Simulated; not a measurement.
# PdO2Ag2, PBE0: a self-consistent calculation at fixed positions

Program: an electronic-structure code (development build), plane waves with its own PAW datasets. The cell is strained, with displaced atoms. It was generated, and needn't be a real material.

## Input

Lengths are in Å, energies in eV and positions fractional. Keys for the starting density, mixing and convergence are left out.

```yaml
crystal:
  lattice:
    - [-0.030593, 3.00885, -0.074039]
    - [4.545738, -0.046329, -0.077962]
    - [2.342271, 1.60307, -4.859244]
  atoms:
    - { symbol: Pd, position: [0.993456, 0.99369, 0.999619] }
    - { symbol: O, position: [0.317456, 0.932203, 0.242528] }
    - { symbol: O, position: [0.599661, 0.175612, 0.7149] }
    - { symbol: Ag, position: [0.353786, 0.341717, 0.311718] }
    - { symbol: Ag, position: [0.58458, 0.587932, 0.743956] }
kpoints:
  mp_grid: { grid: [4, 3, 3], shift: [0, 0, 0] }
magnetization:
  spin_polarized: false
scf:
  occupations: { method: fermi_dirac, width: 0.0198 }
hamiltonian:
  pseudopotentials: { kind: paw }
  xc: pbe0
basis:
  ecutwfc: 420
```

## Result

The hybrid ran on the mesh above. Its free energy and density were then corrected to a 6×5×4 mesh, by adding the change that a PBE run showed between the two meshes.

- Free energy: -23290.2865 eV per cell, -4658.0573 eV per atom (its zero depends on the PAW datasets)
- Valence electrons: 68
- k-points at the start of the run: 19
- Spin: not polarised

Electrons near each atom are the smooth valence density's integral over a sphere (radii in Å: Pd 1.40, O 0.95, Ag 1.40). The spheres may overlap, only waves up to 11 Å⁻¹ are summed, and the values aren't ionic charges.

| Atom | Electrons |
|---|---|
| Pd 1 | 18.02 |
| O 2 | 5.77 |
| O 3 | 5.76 |
| Ag 4 | 18.11 |
| Ag 5 | 18.22 |

Long-wave Fourier components of the smooth valence density, as its integral over the cell times exp(-iG·r), in electrons:

| h k l | d, Å | Re | Im |
|---|---|---|---|
| 0 0 1 | 4.777 | 7.35 | 1.05 |
| 0 1 1 | 4.160 | 4.23 | -1.45 |
| 0 1 0 | 4.047 | -0.15 | -6.60 |
| 1 0 1 | 2.909 | -6.59 | -2.10 |
| 1 0 0 | 2.826 | -11.9 | -4.45 |
| 0 1 2 | 2.652 | 25.0 | -1.81 |
| 0 1 -1 | 2.565 | 21.8 | 10.2 |
| 1 -1 0 | 2.532 | 25.5 | -5.00 |
| 1 1 1 | 2.482 | 22.2 | 5.32 |
| 0 0 2 | 2.388 | -15.4 | 4.63 |
| 0 2 1 | 2.271 | 33.2 | 2.27 |
| 1 1 2 | 2.260 | 0.10 | 0.29 |
| 1 -1 1 | 2.259 | 3.64 | 0.89 |
| 1 0 2 | 2.243 | 31.7 | 0.20 |

This state isn't known to be the ground state.
